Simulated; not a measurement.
# AgPdTe2, PBE: a self-consistent calculation at fixed positions

Program: an electronic-structure code (development build), plane waves with its own PAW datasets. The cell is a known structure type with other elements put in, at an estimated volume. It was generated, and needn't be a real material.

## Input

Lengths are in Å, energies in eV and positions fractional. Keys for the starting density, mixing and convergence are left out.

```yaml
crystal:
  lattice:
    - [0.0, 3.783176, 0.0]
    - [3.783176, 0.0, 0.0]
    - [1.891588, 1.891588, -7.34438]
  atoms:
    - { symbol: Ag, position: [0.75, 0.25, 0.5] }
    - { symbol: Pd, position: [0.0, 0.0, 0.0] }
    - { symbol: Te, position: [0.369, 0.369, 0.262] }
    - { symbol: Te, position: [0.631, 0.631, 0.738] }
kpoints:
  mp_grid: { grid: [5, 5, 3], shift: [0.5, 0.5, 0.0] }
magnetization:
  spin_polarized: false
scf:
  occupations: { method: gaussian, width: 0.2127 }
  lower_state_search: "off"
hamiltonian:
  pseudopotentials: { kind: paw }
  xc: pbe
basis:
  ecutwfc: 420
```

## Result

- Free energy: -28521.6476 eV per cell, -7130.4119 eV per atom (its zero depends on the PAW datasets)
- Energy extrapolated to zero smearing: -28521.5964 eV per cell
- Valence electrons: 69
- k-points at the start of the run: 24
- Spin: not polarised

Electrons near each atom are the smooth valence density's integral over a sphere (radii in Å: Ag 1.40, Pd 1.40, Te 1.40). The spheres may overlap, only waves up to 11 Å⁻¹ are summed, and the values aren't ionic charges.

| Atom | Electrons |
|---|---|
| Ag 1 | 18.35 |
| Pd 2 | 16.87 |
| Te 3 | 14.05 |
| Te 4 | 14.05 |

Long-wave Fourier components of the smooth valence density, as its integral over the cell times exp(-iG·r), in electrons:

| h k l | d, Å | Re | Im |
|---|---|---|---|
| 0 0 1 | 7.344 | -3.10 | 0.00 |
| 0 0 2 | 3.672 | 6.07 | 0.00 |
| 0 1 0 | 3.664 | -1.49 | -14.2 |
| 0 1 1 | 3.664 | -1.49 | 14.2 |
| 1 0 0 | 3.664 | -1.49 | 14.2 |
| 1 0 1 | 3.664 | -1.49 | -14.2 |
| 0 1 2 | 2.994 | 26.2 | -12.6 |
| 0 1 -1 | 2.994 | 26.2 | 12.6 |
| 1 0 2 | 2.994 | 26.2 | 12.6 |
| 1 0 -1 | 2.994 | 26.2 | -12.6 |
| 1 1 1 | 2.675 | 15.9 | 0.00 |
| 1 -1 0 | 2.675 | 15.9 | 0.00 |
| 1 1 0 | 2.514 | 19.6 | 0.00 |
| 1 1 2 | 2.514 | 19.6 | 0.00 |

This state isn't known to be the ground state.
